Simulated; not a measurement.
# Hg4Y2, PBE with spin-orbit coupling: a self-consistent calculation at fixed positions

Program: an electronic-structure code (development build), plane waves with its own PAW datasets. The cell is a known structure type with other elements put in, then strained and with its atoms displaced. It was generated, and needn't be a real material.

## Input

Lengths are in Å, energies in eV and positions fractional. Keys for the starting density, mixing and convergence are left out.

```yaml
crystal:
  lattice:
    - [4.548663, -0.064917, 0.193981]
    - [2.391753, -7.88198, 0.083312]
    - [-0.189718, -0.007396, -4.3109]
  atoms:
    - { symbol: Hg, position: [0.464202, 0.122756, 0.697461] }
    - { symbol: Hg, position: [0.600001, 0.853437, 0.254661] }
    - { symbol: "Y", position: [0.111484, 0.78109, 0.694103] }
    - { symbol: "Y", position: [0.87149, 0.204893, 0.239932] }
    - { symbol: Hg, position: [0.738654, 0.493591, 0.780849] }
    - { symbol: Hg, position: [0.246919, 0.478733, 0.272174] }
kpoints:
  mp_grid: { grid: [4, 3, 4], shift: [0.5, 0.5, 0.0] }
magnetization:
  noncollinear: true
  spin_orbit: true
scf:
  occupations: { method: fermi_dirac }
hamiltonian:
  pseudopotentials: { kind: paw_fr }
  xc: pbe
basis:
  ecutwfc: 420
```

## Result

- Free energy: -63116.9412 eV per cell, -10519.4902 eV per atom (its zero depends on the PAW datasets)
- Energy extrapolated to zero smearing: -63116.8640 eV per cell
- Valence electrons: 102
- k-points at the start of the run: 24
- Spin: spinor wavefunctions, with every site's spin moment under 0.01 μB

Electrons near each atom are the smooth valence density's integral over a sphere (radii in Å: Hg 1.40, Y 1.40). The spheres may overlap, only waves up to 11 Å⁻¹ are summed, and the values aren't ionic charges.

| Atom | Electrons |
|---|---|
| Hg 1 | 18.66 |
| Hg 2 | 18.67 |
| Y 3 | 8.80 |
| Y 4 | 8.80 |
| Hg 5 | 18.63 |
| Hg 6 | 18.64 |

Long-wave Fourier components of the smooth valence density, as its integral over the cell times exp(-iG·r), in electrons:

| h k l | d, Å | Re | Im |
|---|---|---|---|
| 0 1 0 | 7.847 | -7.82 | -1.18 |
| 1 1 0 | 4.391 | -17.1 | 4.80 |
| 1 0 0 | 4.322 | -18.3 | 6.30 |
| 0 0 1 | 4.299 | -6.76 | -1.42 |
| 0 2 0 | 3.924 | 13.8 | 3.58 |
| 0 1 1 | 3.779 | 3.06 | 0.98 |
| 0 1 -1 | 3.762 | -12.7 | 0.04 |
| 1 2 0 | 3.477 | -10.5 | 0.30 |
| 1 -1 0 | 3.377 | -11.4 | 2.06 |
| 1 1 -1 | 3.207 | -6.25 | -12.3 |
| 1 0 -1 | 3.185 | 11.0 | 9.04 |
| 1 1 1 | 2.953 | 12.4 | -3.00 |
| 1 0 1 | 2.928 | -4.79 | 3.72 |
| 0 2 1 | 2.906 | 22.9 | 6.26 |

This state isn't known to be the ground state.
